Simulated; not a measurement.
# Tm2ZnH6, r2SCAN: a self-consistent calculation at fixed positions

Program: an electronic-structure code (development build), plane waves with its own PAW datasets. The cell is a known structure type with other elements put in, at an estimated volume. It was generated, and needn't be a real material.

## Input

Lengths are in Å, energies in eV and positions fractional. Keys for the starting density, mixing and convergence are left out.

```yaml
crystal:
  lattice:
    - [5.20924383, 0.0, 0.0]
    - [-2.60462191, 4.51134113, 0.0]
    - [0.0, 0.0, 3.8792237]
  atoms:
    - { symbol: Tm, position: [0.3333, 0.6667, 0.2641], spin: 2.0 }
    - { symbol: Tm, position: [0.6667, 0.3333, 0.7359], spin: 2.0 }
    - { symbol: Zn, position: [0.0, 0.0, 0.0] }
    - { symbol: H, position: [0.8221, 0.1779, 0.243] }
    - { symbol: H, position: [0.8221, 0.6442, 0.243] }
    - { symbol: H, position: [0.3558, 0.1779, 0.243] }
    - { symbol: H, position: [0.1779, 0.8221, 0.757] }
    - { symbol: H, position: [0.6442, 0.8221, 0.757] }
    - { symbol: H, position: [0.1779, 0.3558, 0.757] }
kpoints:
  mp_grid: { grid: [4, 4, 5], shift: [0.0, 0.0, 0.5] }
magnetization:
  spin_polarized: true
scf:
  occupations: { method: fermi_dirac }
hamiltonian:
  pseudopotentials: { kind: paw }
  xc: r2scan
basis:
  ecutwfc: 500
```

## Result

- Free energy: -29270.4836 eV per cell, -3252.2760 eV per atom (its zero depends on the PAW datasets)
- Energy extrapolated to zero smearing: -29270.4245 eV per cell
- Valence electrons: 64
- k-points at the start of the run: 42 (the crystal's symmetry wasn't imposed)
- Spin: collinear
- Total spin moment of the cell: about 2.3 μB

Electrons near each atom are the smooth valence density's integral over a sphere (radii in Å: Tm 1.40, Zn 1.40, H 0.66). The spheres may overlap, only waves up to 11 Å⁻¹ are summed, and the values aren't ionic charges. The spin moments are the program's own, from other spheres that don't overlap.

| Atom | Electrons | Spin moment, μB |
|---|---|---|
| Tm 1 | 20.88 | 1.20 |
| Tm 2 | 20.88 | 1.20 |
| Zn 3 | 11.51 | 0.00 |
| H 4 | 0.67 | 0.00 |
| H 5 | 0.67 | 0.00 |
| H 6 | 0.67 | 0.00 |
| H 7 | 0.67 | 0.00 |
| H 8 | 0.67 | 0.00 |
| H 9 | 0.67 | 0.00 |

Long-wave Fourier components of the smooth valence density, as its integral over the cell times exp(-iG·r), in electrons:

| h k l | d, Å | Re | Im |
|---|---|---|---|
| 0 1 0 | 4.511 | -8.43 | -0.01 |
| 1 0 0 | 4.511 | -8.43 | -0.01 |
| 1 -1 0 | 4.511 | -8.46 | 0.00 |
| 0 0 1 | 3.879 | 6.55 | 0.00 |
| 0 1 1 | 2.941 | 35.2 | 0.00 |
| 0 1 -1 | 2.941 | -15.7 | 0.00 |
| 1 0 1 | 2.941 | -15.7 | 0.00 |
| 1 0 -1 | 2.941 | 35.2 | 0.00 |
| 1 -1 1 | 2.941 | 35.2 | 0.00 |
| 1 -1 -1 | 2.941 | -15.7 | 0.00 |
| 1 1 0 | 2.605 | 35.5 | 0.01 |
| 1 -2 0 | 2.605 | 35.5 | 0.00 |
| 2 -1 0 | 2.605 | 35.5 | 0.00 |
| 0 2 0 | 2.256 | -7.72 | 0.00 |

This state isn't known to be the ground state. An open f shell has many self-consistent states, and a run often ends in a higher one.
